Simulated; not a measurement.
# NaCoZr2F11, a composed functional: a self-consistent calculation at fixed positions

Program: an electronic-structure code (development build), plane waves with its own PAW datasets. The cell is disordered. It was generated, and needn't be a real material.

## Input

Lengths are in Å, energies in eV and positions fractional. Keys for the starting density, mixing and convergence are left out.

```yaml
crystal:
  lattice:
    - [5.776082, 0.020613, 0.668075]
    - [-0.305404, 6.176671, 0.972656]
    - [-1.029348, -0.162131, 6.077879]
  atoms:
    - { symbol: Na, position: [0.214027, 0.432499, 0.542222] }
    - { symbol: Co, position: [0.904203, 0.386458, 0.95538] }
    - { symbol: Zr, position: [0.049234, 0.951876, 0.27549] }
    - { symbol: Zr, position: [0.432779, 0.625287, 0.02717] }
    - { symbol: F, position: [0.746362, 0.897831, 0.808419] }
    - { symbol: F, position: [0.812395, 0.298903, 0.368657] }
    - { symbol: F, position: [0.955714, 0.734853, 0.679095] }
    - { symbol: F, position: [0.66186, 0.646479, 0.437977] }
    - { symbol: F, position: [0.009083, 0.080728, 0.7927] }
    - { symbol: F, position: [0.484727, 0.153753, 0.251785] }
    - { symbol: F, position: [0.231554, 0.906467, 0.69744] }
    - { symbol: F, position: [0.637621, 0.024891, 0.042444] }
    - { symbol: F, position: [0.270705, 0.225027, 0.951156] }
    - { symbol: F, position: [0.5169, 0.836561, 0.597213] }
    - { symbol: F, position: [0.642932, 0.300175, 0.656231] }
kpoints:
  mp_grid: { grid: [3, 3, 3], shift: [0.0, 0.5, 0.0] }
magnetization:
  spin_polarized: false
scf:
  occupations: { method: cold, width: 0.0394 }
  lower_state_search: "off"
hamiltonian:
  pseudopotentials: { kind: paw }
  xc: { exchange: r2scan, correlation: pbe }
basis:
  ecutwfc: 500
```

## Result

- Free energy: -23889.7722 eV per cell, -1592.6515 eV per atom (its zero depends on the PAW datasets)
- Energy extrapolated to zero smearing: -23889.7729 eV per cell
- Valence electrons: 127
- k-points at the start of the run: 14
- Spin: not polarised

Electrons near each atom are the smooth valence density's integral over a sphere (radii in Å: Na 1.40, Co 1.39, Zr 1.40, F 0.96). The spheres may overlap, only waves up to 11 Å⁻¹ are summed, and the values aren't ionic charges.

| Atom | Electrons |
|---|---|
| Na 1 | 8.13 |
| Co 2 | 15.69 |
| Zr 3 | 9.22 |
| Zr 4 | 9.31 |
| F 5 | 6.52 |
| F 6 | 6.57 |
| F 7 | 6.63 |
| F 8 | 6.56 |
| F 9 | 6.60 |
| F 10 | 6.58 |
| F 11 | 6.58 |
| F 12 | 6.57 |
| F 13 | 6.63 |
| F 14 | 6.53 |
| F 15 | 6.57 |

Long-wave Fourier components of the smooth valence density, as its integral over the cell times exp(-iG·r), in electrons:

| h k l | d, Å | Re | Im |
|---|---|---|---|
| 0 1 0 | 6.201 | 5.94 | -7.90 |
| 0 0 1 | 6.102 | 6.76 | 16.0 |
| 1 0 0 | 5.805 | 4.86 | 11.4 |
| 0 1 1 | 4.674 | -5.51 | -11.5 |
| 1 0 -1 | 4.314 | 4.69 | -7.56 |
| 1 -1 0 | 4.282 | -4.43 | 4.63 |
| 1 1 0 | 4.196 | 1.01 | -10.7 |
| 1 0 1 | 4.106 | 4.53 | 11.0 |
| 0 1 -1 | 4.084 | 8.28 | -13.9 |
| 1 -1 -1 | 3.739 | -2.05 | 7.72 |
| 1 1 1 | 3.550 | -2.54 | -9.24 |
| 1 1 -1 | 3.372 | -5.64 | -1.62 |
| 1 -1 1 | 3.310 | -9.69 | 10.1 |
| 0 2 0 | 3.101 | -3.21 | 16.7 |

This state isn't known to be the ground state.
